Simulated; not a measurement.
# Li2TeBi2K2Se4, r2SCAN: a self-consistent calculation at fixed positions

Program: an electronic-structure code (development build), plane waves with its own PAW datasets. The cell is a stack of two films. It was generated, and needn't be a real material.

## Input

Lengths are in Å, energies in eV and positions fractional. Keys for the starting density, mixing and convergence are left out.

```yaml
crystal:
  lattice:
    - [4.50395, -0.004388, -0.006112]
    - [2.248175, 3.878065, 0.008651]
    - [-0.025401, 0.05618, 18.473017]
  atoms:
    - { symbol: Li, position: [0.203741, 0.066004, 0.154252] }
    - { symbol: Li, position: [0.548268, 0.373821, 0.059372] }
    - { symbol: Te, position: [0.937841, 0.622892, 0.111788] }
    - { symbol: Bi, position: [0.958826, 0.492295, 0.378973] }
    - { symbol: Bi, position: [0.275898, 0.88871, 0.758706] }
    - { symbol: K, position: [0.625118, 0.193823, 0.55695] }
    - { symbol: K, position: [0.931854, 0.521253, 0.938482] }
    - { symbol: Se, position: [0.269483, 0.817527, 0.464718] }
    - { symbol: Se, position: [0.609999, 0.230541, 0.836006] }
    - { symbol: Se, position: [0.545371, 0.241086, 0.279052] }
    - { symbol: Se, position: [0.927503, 0.504119, 0.662023] }
kpoints:
  mp_grid: { grid: [5, 5, 1], shift: [0.5, 0.5, 0.5] }
magnetization:
  spin_polarized: false
scf:
  occupations: { method: gaussian, width: 0.0289 }
  lower_state_search: "off"
hamiltonian:
  pseudopotentials: { kind: paw }
  xc: r2scan
basis:
  ecutwfc: 500
```

## Result

- Free energy: -57232.5601 eV per cell, -5202.9600 eV per atom (its zero depends on the PAW datasets)
- Energy extrapolated to zero smearing: -57232.5594 eV per cell
- Valence electrons: 134
- k-points at the start of the run: 13
- Spin: not polarised

Electrons near each atom are the smooth valence density's integral over a sphere (radii in Å: Li 1.40, Te 1.40, Bi 1.40, K 1.40, Se 1.40). The spheres may overlap, only waves up to 11 Å⁻¹ are summed, and the values aren't ionic charges.

| Atom | Electrons |
|---|---|
| Li 1 | 2.77 |
| Li 2 | 2.65 |
| Te 3 | 14.29 |
| Bi 4 | 12.52 |
| Bi 5 | 12.55 |
| K 6 | 7.89 |
| K 7 | 7.88 |
| Se 8 | 15.01 |
| Se 9 | 15.03 |
| Se 10 | 14.84 |
| Se 11 | 14.91 |

Long-wave Fourier components of the smooth valence density, as its integral over the cell times exp(-iG·r), in electrons:

| h k l | d, Å | Re | Im |
|---|---|---|---|
| 0 0 1 | 18.473 | -12.1 | 5.19 |
| 0 0 2 | 9.236 | -12.0 | 8.10 |
| 0 0 3 | 6.158 | -6.91 | -17.6 |
| 0 0 4 | 4.618 | -9.54 | -5.27 |
| 1 0 0 | 3.899 | 6.39 | 7.36 |
| 1 1 0 | 3.892 | -7.77 | 6.72 |
| 0 1 0 | 3.880 | -19.2 | -6.61 |
| 1 0 -1 | 3.819 | 2.29 | 12.0 |
| 1 0 1 | 3.811 | 1.04 | 10.9 |
| 1 1 1 | 3.809 | 3.35 | 17.5 |
| 1 1 -1 | 3.808 | -21.2 | 2.84 |
| 0 1 1 | 3.802 | -4.77 | 1.12 |
| 0 1 -1 | 3.793 | -4.15 | -10.1 |
| 0 0 5 | 3.695 | -16.3 | -11.1 |

This state isn't known to be the ground state.
